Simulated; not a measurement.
# AgMg2La, r2SCAN: a self-consistent calculation at fixed positions

Program: an electronic-structure code (development build), plane waves with its own PAW datasets. The cell is a known structure type with other elements put in, at an estimated volume, with no exact symmetry. It was generated, and needn't be a real material.

## Input

Lengths are in Å, energies in eV and positions fractional. Keys for the starting density, mixing and convergence are left out.

```yaml
crystal:
  lattice:
    - [0.10701927, 3.69499643, 3.67971905]
    - [3.68158436, 0.14205681, 3.64468151]
    - [3.76412474, 3.74249826, 0.05951643]
  atoms:
    - { symbol: Ag, position: [0.010105, 0.984602, 0.997696] }
    - { symbol: Mg, position: [0.252205, 0.267034, 0.23668] }
    - { symbol: Mg, position: [0.75732, 0.753407, 0.743889] }
    - { symbol: La, position: [0.48677, 0.508076, 0.495278] }
kpoints:
  mp_grid: { grid: [4, 5, 4], shift: [0.0, 0.0, 0.0] }
magnetization:
  spin_polarized: false
scf:
  occupations: { method: tetrahedron }
  lower_state_search: "off"
hamiltonian:
  pseudopotentials: { kind: paw }
  xc: r2scan
basis:
  ecutwfc: 500
```

## Result

- Free energy: -17721.7129 eV per cell, -4430.4282 eV per atom (its zero depends on the PAW datasets)
- Valence electrons: 50
- k-points at the start of the run: 42
- Spin: not polarised

Electrons near each atom are the smooth valence density's integral over a sphere (radii in Å: Ag 1.40, Mg 1.40, La 1.40). The spheres may overlap, only waves up to 11 Å⁻¹ are summed, and the values aren't ionic charges.

| Atom | Electrons |
|---|---|
| Ag 1 | 18.00 |
| Mg 2 | 8.93 |
| Mg 3 | 8.93 |
| La 4 | 8.28 |

Long-wave Fourier components of the smooth valence density, as its integral over the cell times exp(-iG·r), in electrons:

| h k l | d, Å | Re | Im |
|---|---|---|---|
| 1 1 1 | 4.332 | 9.16 | 0.34 |
| 0 0 1 | 4.239 | 9.49 | 0.06 |
| 1 0 0 | 4.168 | 9.39 | -1.50 |
| 0 1 0 | 4.114 | 8.39 | 1.83 |
| 0 1 1 | 3.666 | 4.16 | 1.53 |
| 1 0 1 | 3.643 | 4.16 | -0.59 |
| 1 1 0 | 3.631 | 4.24 | 2.09 |
| 1 1 2 | 2.653 | 27.8 | 1.36 |
| 2 1 1 | 2.606 | 27.3 | -0.58 |
| 1 2 1 | 2.587 | 27.0 | 0.36 |
| 1 0 -1 | 2.572 | 27.0 | -1.90 |
| 0 1 -1 | 2.539 | 26.6 | -0.95 |
| 1 -1 0 | 2.520 | 26.4 | -0.92 |
| 1 2 2 | 2.248 | 7.04 | 1.45 |

This state isn't known to be the ground state.
